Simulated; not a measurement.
# SrHSnGa, a composed functional: a self-consistent calculation at fixed positions

Program: an electronic-structure code (development build), plane waves with its own PAW datasets. The cell is a known structure type with other elements put in, then strained and with its atoms displaced. It was generated, and needn't be a real material.

## Input

Lengths are in Å, energies in eV and positions fractional. Keys for the starting density, mixing and convergence are left out.

```yaml
crystal:
  lattice:
    - [4.421334, -0.002843, 0.00099]
    - [-2.213129, 3.82528, 0.001696]
    - [0.001165, 0.002977, 5.199171]
  atoms:
    - { symbol: Sr, position: [0.983579, 0.981277, 0.020613] }
    - { symbol: H, position: [0.670026, 0.344931, 0.907305] }
    - { symbol: Sn, position: [0.309613, 0.662531, 0.444593] }
    - { symbol: Ga, position: [0.686431, 0.343244, 0.563546] }
kpoints:
  mp_grid: { grid: [5, 5, 4], shift: [0.5, 0.5, 0.5] }
magnetization:
  spin_polarized: false
scf:
  occupations: { method: fermi_dirac }
  lower_state_search: "off"
hamiltonian:
  pseudopotentials: { kind: paw }
  xc:
    exchange: { pbe: { weight: 1.0, kappa: 1.146, mu: 0.1945 } }
    correlation: lda
basis:
  ecutwfc: 420
```

## Result

- Free energy: -13466.0607 eV per cell, -3366.5152 eV per atom (its zero depends on the PAW datasets)
- Energy extrapolated to zero smearing: -13466.0600 eV per cell
- Valence electrons: 38
- k-points at the start of the run: 50
- Spin: not polarised

Electrons near each atom are the smooth valence density's integral over a sphere (radii in Å: Sr 1.40, H 0.66, Sn 1.40, Ga 1.40). The spheres may overlap, only waves up to 11 Å⁻¹ are summed, and the values aren't ionic charges.

| Atom | Electrons |
|---|---|
| Sr 1 | 8.02 |
| H 2 | 0.69 |
| Sn 3 | 12.51 |
| Ga 4 | 12.21 |

Long-wave Fourier components of the smooth valence density, as its integral over the cell times exp(-iG·r), in electrons:

| h k l | d, Å | Re | Im |
|---|---|---|---|
| 0 0 1 | 5.199 | -13.2 | 0.01 |
| 1 -1 0 | 3.830 | -6.16 | -1.47 |
| 1 0 0 | 3.826 | -2.22 | 1.55 |
| 0 1 0 | 3.824 | -5.51 | -0.08 |
| 1 -1 -1 | 3.084 | 8.21 | 1.20 |
| 1 -1 1 | 3.083 | 19.6 | -0.87 |
| 1 0 1 | 3.083 | 4.27 | -0.60 |
| 0 1 1 | 3.082 | 19.0 | -0.92 |
| 1 0 -1 | 3.080 | 16.9 | 1.68 |
| 0 1 -1 | 3.079 | 7.25 | 1.72 |
| 0 0 2 | 2.600 | 15.3 | -1.84 |
| 2 -1 0 | 2.211 | 16.5 | 0.48 |
| 1 -2 0 | 2.210 | 16.8 | 0.27 |
| 1 1 0 | 2.207 | 16.5 | 0.22 |

This state isn't known to be the ground state.
